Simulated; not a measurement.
# Si4Zr4CdN2Cl2, r2SCAN: a self-consistent calculation at fixed positions

Program: an electronic-structure code (development build), plane waves with its own PAW datasets. The cell is a stack of two films. It was generated, and needn't be a real material.

## Input

Lengths are in Å, energies in eV and positions fractional. Keys for the starting density, mixing and convergence are left out.

```yaml
crystal:
  lattice:
    - [5.4645, 0.04685, 0.04669]
    - [-0.032618, -3.78015, -0.172207]
    - [0.108862, 0.576705, 13.928734]
  atoms:
    - { symbol: Si, position: [0.801886, 0.70822, 0.374863] }
    - { symbol: Si, position: [0.294494, 0.197426, 0.119554] }
    - { symbol: Si, position: [0.101903, 0.725013, 0.126425] }
    - { symbol: Si, position: [0.598671, 0.262402, 0.371998] }
    - { symbol: Zr, position: [0.313379, 0.727057, 0.462523] }
    - { symbol: Zr, position: [0.829971, 0.234112, 0.033933] }
    - { symbol: Zr, position: [0.571158, 0.739836, 0.219301] }
    - { symbol: Zr, position: [0.078824, 0.245082, 0.281355] }
    - { symbol: Cd, position: [0.18203, 0.174352, 0.744683] }
    - { symbol: "N", position: [0.447324, 0.157515, 0.61996] }
    - { symbol: "N", position: [0.927652, 0.126378, 0.863664] }
    - { symbol: Cl, position: [0.419946, 0.648046, 0.85388] }
    - { symbol: Cl, position: [0.95114, 0.68287, 0.637322] }
kpoints:
  mp_grid: { grid: [4, 5, 2], shift: [0.5, 0.0, 0.5] }
magnetization:
  spin_polarized: false
scf:
  occupations: { method: fermi_dirac }
  lower_state_search: "off"
hamiltonian:
  pseudopotentials: { kind: paw }
  xc: r2scan
basis:
  ecutwfc: 500
```

## Result

- Free energy: -30537.0722 eV per cell, -2349.0056 eV per atom (its zero depends on the PAW datasets)
- Energy extrapolated to zero smearing: -30536.8670 eV per cell
- Valence electrons: 108
- k-points at the start of the run: 20
- Spin: not polarised

Electrons near each atom are the smooth valence density's integral over a sphere (radii in Å: Si 1.40, Zr 1.40, Cd 1.40, N 1.02, Cl 1.28). The spheres may overlap, only waves up to 11 Å⁻¹ are summed, and the values aren't ionic charges.

| Atom | Electrons |
|---|---|
| Si 1 | 3.97 |
| Si 2 | 3.95 |
| Si 3 | 3.91 |
| Si 4 | 3.91 |
| Zr 5 | 9.74 |
| Zr 6 | 9.79 |
| Zr 7 | 10.07 |
| Zr 8 | 10.12 |
| Cd 9 | 18.68 |
| N 10 | 4.29 |
| N 11 | 4.36 |
| Cl 12 | 6.11 |
| Cl 13 | 6.13 |

Long-wave Fourier components of the smooth valence density, as its integral over the cell times exp(-iG·r), in electrons:

| h k l | d, Å | Re | Im |
|---|---|---|---|
| 0 0 1 | 13.887 | -1.18 | -1.10 |
| 0 0 2 | 6.943 | -22.0 | -0.88 |
| 1 0 0 | 5.463 | 8.14 | -17.2 |
| 1 0 1 | 5.111 | 20.5 | 18.9 |
| 1 0 -1 | 5.058 | -9.74 | 4.22 |
| 0 0 3 | 4.629 | 1.03 | -8.91 |
| 1 0 2 | 4.326 | -3.70 | 12.9 |
| 1 0 -2 | 4.262 | -8.31 | 16.1 |
| 0 1 0 | 3.769 | 6.30 | -11.8 |
| 0 1 -1 | 3.720 | -10.1 | -18.0 |
| 0 1 1 | 3.561 | 13.5 | -2.71 |
| 1 0 3 | 3.559 | -0.77 | 2.32 |
| 1 0 -3 | 3.506 | 26.2 | 15.4 |
| 0 0 4 | 3.472 | 11.3 | -0.45 |

This state isn't known to be the ground state.
